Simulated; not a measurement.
# Ca3NP, r2SCAN: a self-consistent calculation at fixed positions

Program: an electronic-structure code (development build), plane waves with its own PAW datasets. The cell matches entry 1527232 of the Crystallography Open Database, at 1.010 times its volume per atom.

## Input

Lengths are in Å, energies in eV and positions fractional. Keys for the starting density, mixing and convergence are left out.

```yaml
crystal:
  lattice:
    - [4.74504852, 0.0, 0.0]
    - [0.0, 4.74504852, 0.0]
    - [0.0, 0.0, 4.74504852]
  atoms:
    - { symbol: Ca, position: [0.0, 0.5, 0.5] }
    - { symbol: Ca, position: [0.5, 0.0, 0.5] }
    - { symbol: Ca, position: [0.5, 0.5, 0.0] }
    - { symbol: "N", position: [0.5, 0.5, 0.5] }
    - { symbol: P, position: [0.0, 0.0, 0.0] }
kpoints:
  mp_grid: { grid: [4, 4, 4], shift: [0.0, 0.0, 0.0] }
magnetization:
  spin_polarized: false
scf:
  occupations: { method: fermi_dirac }
  lower_state_search: "off"
hamiltonian:
  pseudopotentials: { kind: paw }
  xc: r2scan
basis:
  ecutwfc: 500
```

## Result

- Free energy: -6615.0666 eV per cell, -1323.0133 eV per atom (its zero depends on the PAW datasets)
- Energy extrapolated to zero smearing: -6615.0664 eV per cell
- Valence electrons: 40
- k-points at the start of the run: 10
- Spin: not polarised

Electrons near each atom are the smooth valence density's integral over a sphere (radii in Å: Ca 1.40, N 1.02, P 1.39). The spheres may overlap, only waves up to 11 Å⁻¹ are summed, and the values aren't ionic charges.

| Atom | Electrons |
|---|---|
| Ca 1 | 8.54 |
| Ca 2 | 8.54 |
| Ca 3 | 8.54 |
| N 4 | 4.87 |
| P 5 | 4.31 |

Long-wave Fourier components of the smooth valence density, as its integral over the cell times exp(-iG·r), in electrons:

| h k l | d, Å | Re | Im |
|---|---|---|---|
| 0 0 1 | 4.745 | -8.64 | 0.00 |
| 0 1 0 | 4.745 | -8.64 | 0.00 |
| 1 0 0 | 4.745 | -8.64 | 0.00 |
| 0 1 1 | 3.355 | 0.19 | 0.00 |
| 0 1 -1 | 3.355 | 0.19 | 0.00 |
| 1 0 1 | 3.355 | 0.19 | 0.00 |
| 1 0 -1 | 3.355 | 0.19 | 0.00 |
| 1 1 0 | 3.355 | 0.19 | 0.00 |
| 1 -1 0 | 3.355 | 0.19 | 0.00 |
| 1 1 1 | 2.740 | 13.7 | 0.00 |
| 1 1 -1 | 2.740 | 13.7 | 0.00 |
| 1 -1 1 | 2.740 | 13.7 | 0.00 |
| 1 -1 -1 | 2.740 | 13.7 | 0.00 |
| 0 0 2 | 2.373 | 17.0 | 0.00 |

This state isn't known to be the ground state.
